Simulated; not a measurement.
# Zn4Pd4, a composed functional: a self-consistent calculation at fixed positions

Program: an electronic-structure code (development build), plane waves with its own PAW datasets. The cell is strained, with displaced atoms. It was generated, and needn't be a real material.

## Input

Lengths are in Å, energies in eV and positions fractional. Keys for the starting density, mixing and convergence are left out.

```yaml
crystal:
  lattice:
    - [3.988338, 0.002871, -0.006078]
    - [0.002871, 3.978448, 0.018549]
    - [-0.00992, 0.030275, 6.461068]
  atoms:
    - { symbol: Zn, position: [0.996317, 0.44878, 0.242317] }
    - { symbol: Zn, position: [0.013379, 0.492831, 0.750466] }
    - { symbol: Zn, position: [0.498635, 0.026573, 0.218417] }
    - { symbol: Zn, position: [0.535423, 0.958065, 0.74026] }
    - { symbol: Pd, position: [0.041262, 0.022743, 0.998261] }
    - { symbol: Pd, position: [0.952231, 0.975693, 0.481517] }
    - { symbol: Pd, position: [0.516964, 0.537411, 0.968251] }
    - { symbol: Pd, position: [0.468438, 0.504729, 0.48587] }
kpoints:
  mp_grid: { grid: [3, 3, 2], shift: [0, 0, 0] }
magnetization:
  spin_polarized: false
scf:
  occupations: { method: cold, width: 0.066 }
hamiltonian:
  pseudopotentials: { kind: paw }
  xc: { exchange: pbesol, correlation: pbesol, exx: { coeff: 0.397 } }
basis:
  ecutwfc: 420
```

## Result

The hybrid ran on the mesh above. Its free energy and density were then corrected to a 5×5×3 mesh, by adding the change that a PBEsol run showed between the two meshes.

- Free energy: -40955.3718 eV per cell, -5119.4215 eV per atom (its zero depends on the PAW datasets)
- Valence electrons: 120
- k-points at the start of the run: 10
- Spin: not polarised

Electrons near each atom are the smooth valence density's integral over a sphere (radii in Å: Zn 1.40, Pd 1.40). The spheres may overlap, only waves up to 11 Å⁻¹ are summed, and the values aren't ionic charges.

| Atom | Electrons |
|---|---|
| Zn 1 | 11.83 |
| Zn 2 | 11.74 |
| Zn 3 | 11.81 |
| Zn 4 | 11.92 |
| Pd 5 | 17.78 |
| Pd 6 | 17.66 |
| Pd 7 | 17.79 |
| Pd 8 | 17.66 |

Long-wave Fourier components of the smooth valence density, as its integral over the cell times exp(-iG·r), in electrons:

| h k l | d, Å | Re | Im |
|---|---|---|---|
| 0 0 1 | 6.461 | 1.88 | 0.28 |
| 1 0 0 | 3.988 | -0.55 | 0.74 |
| 0 1 0 | 3.978 | 0.12 | 1.23 |
| 0 1 1 | 3.402 | -5.17 | -4.98 |
| 1 0 -1 | 3.398 | 0.60 | -0.67 |
| 1 0 1 | 3.389 | -1.64 | -6.00 |
| 0 1 -1 | 3.373 | 7.99 | 1.38 |
| 0 0 2 | 3.230 | 13.6 | 4.86 |
| 1 1 0 | 2.819 | 9.47 | -2.87 |
| 1 -1 0 | 2.815 | 12.6 | 10.2 |
| 1 -1 -1 | 2.589 | 2.20 | -4.51 |
| 1 1 1 | 2.588 | -1.75 | -14.1 |
| 1 1 -1 | 2.579 | -1.73 | -12.8 |
| 1 -1 1 | 2.572 | -4.86 | -3.63 |

This state isn't known to be the ground state.
